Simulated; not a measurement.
# SrPdSi3, LDA with spin-orbit coupling: a self-consistent calculation at fixed positions

Program: an electronic-structure code (development build), plane waves with its own PAW datasets. The cell is a known structure type with other elements put in, then strained and with its atoms displaced. It was generated, and needn't be a real material.

## Input

Lengths are in Å, energies in eV and positions fractional. Keys for the starting density, mixing and convergence are left out.

```yaml
crystal:
  lattice:
    - [-0.058528, 4.248665, 0.025331]
    - [4.101873, -0.058528, 0.003927]
    - [2.017069, 2.065375, -5.000169]
  atoms:
    - { symbol: Sr, position: [0.948178, 0.956627, 0.035563] }
    - { symbol: Pd, position: [0.643797, 0.690171, 0.712127], spin: 1, spin_axis: [-0.12307, -0.45812, 0.88033] }
    - { symbol: Si, position: [0.745417, 0.261231, 0.504614] }
    - { symbol: Si, position: [0.247441, 0.776712, 0.522999] }
    - { symbol: Si, position: [0.46269, 0.412795, 0.122845] }
kpoints:
  mp_grid: { grid: [5, 5, 4], shift: [0.0, 0.5, 0.5] }
magnetization:
  noncollinear: true
  spin_orbit: true
scf:
  occupations: { method: methfessel_paxton, width: 0.02 }
hamiltonian:
  pseudopotentials: { kind: paw_fr }
  xc: lda
basis:
  ecutwfc: 420
```

## Result

- Free energy: -12118.7448 eV per cell, -2423.7490 eV per atom (its zero depends on the PAW datasets)
- Energy extrapolated to zero smearing: -12118.7448 eV per cell
- Valence electrons: 40
- k-points at the start of the run: 100
- Spin: spinor wavefunctions, with every site's spin moment under 0.01 μB

Electrons near each atom are the smooth valence density's integral over a sphere (radii in Å: Sr 1.40, Pd 1.40, Si 1.40). The spheres may overlap, only waves up to 11 Å⁻¹ are summed, and the values aren't ionic charges.

| Atom | Electrons |
|---|---|
| Sr 1 | 8.27 |
| Pd 2 | 18.16 |
| Si 3 | 3.60 |
| Si 4 | 3.50 |
| Si 5 | 3.76 |

Long-wave Fourier components of the smooth valence density, as its integral over the cell times exp(-iG·r), in electrons:

| h k l | d, Å | Re | Im |
|---|---|---|---|
| 0 0 1 | 5.014 | 0.32 | 11.8 |
| 1 0 0 | 3.928 | -4.66 | 12.4 |
| 1 0 1 | 3.894 | -3.83 | -9.24 |
| 0 1 0 | 3.799 | -0.64 | 13.3 |
| 0 1 1 | 3.793 | -7.32 | -7.00 |
| 1 -1 0 | 2.992 | 14.6 | 2.93 |
| 1 1 1 | 2.909 | 14.0 | -1.26 |
| 1 0 -1 | 2.642 | 12.3 | 5.78 |
| 1 0 2 | 2.612 | 12.8 | -4.08 |
| 0 1 -1 | 2.594 | 13.3 | 2.58 |
| 0 1 2 | 2.588 | 11.2 | -6.89 |
| 1 -1 -1 | 2.577 | 5.92 | -8.57 |
| 1 -1 1 | 2.562 | -0.01 | 7.59 |
| 1 1 0 | 2.527 | -0.50 | -6.26 |

This state isn't known to be the ground state.
